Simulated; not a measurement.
# Zn6Ge3La2, a composed functional: a self-consistent calculation at fixed positions

Program: an electronic-structure code (development build), plane waves with its own PAW datasets. The cell is strained, with displaced atoms. It was generated, and needn't be a real material.

## Input

Lengths are in Å, energies in eV and positions fractional. Keys for the starting density, mixing and convergence are left out.

```yaml
crystal:
  lattice:
    - [7.731948, -0.035828, -0.102251]
    - [-3.897002, 6.78239, 0.144368]
    - [-0.055041, 0.057957, 4.051112]
  atoms:
    - { symbol: Zn, position: [0.212152, 0.026146, 0.979039] }
    - { symbol: Zn, position: [0.772052, 0.790407, 0.003644] }
    - { symbol: Zn, position: [0.029127, 0.17871, 0.00924] }
    - { symbol: Ge, position: [0.377266, 0.034081, 0.487455] }
    - { symbol: Ge, position: [0.638269, 0.606509, 0.483593] }
    - { symbol: Ge, position: [0.006849, 0.370945, 0.46917] }
    - { symbol: La, position: [0.347054, 0.643214, 0.02685] }
    - { symbol: La, position: [0.660918, 0.302407, 0.019342] }
    - { symbol: Zn, position: [0.722107, 0.040037, 0.510529] }
    - { symbol: Zn, position: [0.259889, 0.312371, 0.462035] }
    - { symbol: Zn, position: [0.003533, 0.726036, 0.463519] }
kpoints:
  mp_grid: { grid: [3, 3, 5], shift: [0.5, 0.5, 0.5] }
magnetization:
  spin_polarized: false
scf:
  occupations: { method: gaussian, width: 0.1154 }
  lower_state_search: "off"
hamiltonian:
  pseudopotentials: { kind: paw }
  xc: { exchange: { slater: 0.34, rpw86: 0.66 }, correlation: lyp }
basis:
  ecutwfc: 420
```

## Result

- Free energy: -45049.0348 eV per cell, -4095.3668 eV per atom (its zero depends on the PAW datasets)
- Energy extrapolated to zero smearing: -45049.0301 eV per cell
- Valence electrons: 136
- k-points at the start of the run: 23
- Spin: not polarised

Electrons near each atom are the smooth valence density's integral over a sphere (radii in Å: Zn 1.40, Ge 1.40, La 1.40). The spheres may overlap, only waves up to 11 Å⁻¹ are summed, and the values aren't ionic charges.

| Atom | Electrons |
|---|---|
| Zn 1 | 11.58 |
| Zn 2 | 11.52 |
| Zn 3 | 11.60 |
| Ge 4 | 13.23 |
| Ge 5 | 13.23 |
| Ge 6 | 13.34 |
| La 7 | 8.25 |
| La 8 | 8.33 |
| Zn 9 | 11.31 |
| Zn 10 | 11.61 |
| Zn 11 | 11.22 |

Long-wave Fourier components of the smooth valence density, as its integral over the cell times exp(-iG·r), in electrons:

| h k l | d, Å | Re | Im |
|---|---|---|---|
| 0 1 0 | 6.762 | 8.65 | -8.61 |
| 1 -1 0 | 6.736 | 14.8 | 0.78 |
| 1 0 0 | 6.686 | 9.08 | -1.62 |
| 0 0 1 | 4.049 | -21.0 | -9.37 |
| 1 -2 0 | 3.909 | -21.4 | -21.6 |
| 1 1 0 | 3.880 | -20.3 | -14.8 |
| 2 -1 0 | 3.865 | -10.8 | 13.1 |
| 1 -1 -1 | 3.529 | 12.1 | 2.24 |
| 0 1 1 | 3.517 | 10.8 | 8.03 |
| 1 0 -1 | 3.478 | 5.72 | 0.81 |
| 1 0 1 | 3.449 | 2.69 | -3.63 |
| 0 1 -1 | 3.432 | 12.3 | -1.60 |
| 1 -1 1 | 3.415 | 13.3 | 0.95 |
| 0 2 0 | 3.381 | -5.62 | -12.0 |

This state isn't known to be the ground state.
